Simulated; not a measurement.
# Pd3Gd3Zn3, PBE: a self-consistent calculation at fixed positions

Program: an electronic-structure code (development build), plane waves with its own PAW datasets. The cell is a slab in vacuum. It was generated, and needn't be a real material.

## Input

Lengths are in Å, energies in eV and positions fractional. Keys for the starting density, mixing and convergence are left out.

```yaml
crystal:
  lattice:
    - [3.941836, 0.0, 0.0]
    - [-0.10263, -7.441135, 0.0]
    - [0.0, 0.0, 21.89323759]
  symmetry: { detect: false, time_reversal: true }
  atoms:
    - { symbol: Pd, position: [0.519541, 0.429432, 0.48622213], spin: 1.0 }
    - { symbol: Pd, position: [0.539774, 0.925234, 0.59715657], spin: 1.0 }
    - { symbol: Gd, position: [0.026826, 0.733812, 0.51773711], spin: 7.0 }
    - { symbol: Gd, position: [0.021243, 0.237823, 0.56395001], spin: 7.0 }
    - { symbol: Gd, position: [0.036048, 0.33967, 0.39133873], spin: 7.0 }
    - { symbol: Pd, position: [0.994794, 0.928278, 0.38824774], spin: 1.0 }
    - { symbol: Zn, position: [0.488506, 0.554539, 0.61175226] }
    - { symbol: Zn, position: [0.496639, 0.057184, 0.47226466] }
    - { symbol: Zn, position: [0.53504, 0.70145, 0.38947032] }
kpoints:
  mp_grid: { grid: [5, 3, 1], shift: [0.5, 0.5, 0.0] }
magnetization:
  spin_polarized: true
scf:
  occupations: { method: fermi_dirac, width: 0.0113 }
  lower_state_search: "off"
hamiltonian:
  pseudopotentials: { kind: paw }
  xc: pbe
efield:
  axis: 3
  dipole_correction: true
  amplitude: 0.076
basis:
  ecutwfc: 420
```

## Result

- Free energy: -58874.0544 eV per cell, -6541.5616 eV per atom (its zero depends on the PAW datasets)
- Energy extrapolated to zero smearing: -58874.0514 eV per cell
- Valence electrons: 144
- k-points at the start of the run: 8
- Spin: collinear
- Total spin moment of the cell: about -7.0 μB

Electrons near each atom are the smooth valence density's integral over a sphere (radii in Å: Pd 1.40, Gd 1.40, Zn 1.40). The spheres may overlap, only waves up to 11 Å⁻¹ are summed, and the values aren't ionic charges. The spin moments are the program's own, from other spheres that don't overlap.

| Atom | Electrons | Spin moment, μB |
|---|---|---|
| Pd 1 | 17.32 | 0.01 |
| Pd 2 | 17.16 | 0.01 |
| Gd 3 | 15.65 | -6.92 |
| Gd 4 | 15.67 | 6.95 |
| Gd 5 | 15.64 | -6.91 |
| Pd 6 | 17.15 | 0.01 |
| Zn 7 | 11.03 | 0.01 |
| Zn 8 | 11.15 | 0.00 |
| Zn 9 | 11.13 | 0.00 |

Long-wave Fourier components of the smooth valence density, as the integral over the cell of the density times exp(-iG·r), in electrons:

| h k l | d, Å | Re | Im |
|---|---|---|---|
| 0 0 1 | 21.893 | -124 | -7.13 |
| 0 0 2 | 10.947 | 72.9 | 8.44 |
| 0 1 0 | 7.441 | 2.55 | 4.75 |
| 0 0 3 | 7.298 | -15.5 | -2.33 |
| 0 1 1 | 7.045 | -1.78 | -3.22 |
| 0 1 -1 | 7.045 | -0.72 | -1.77 |
| 0 1 2 | 6.154 | -1.31 | -2.65 |
| 0 1 -2 | 6.154 | -3.07 | -3.02 |
| 0 0 4 | 5.473 | -24.4 | -7.64 |
| 0 1 3 | 5.210 | 5.56 | 9.54 |
| 0 1 -3 | 5.210 | 7.68 | 5.98 |
| 0 1 4 | 4.409 | -9.30 | -12.9 |
| 0 1 -4 | 4.409 | -11.9 | -4.92 |
| 0 0 5 | 4.379 | 34.4 | 15.3 |

This state isn't known to be the ground state.
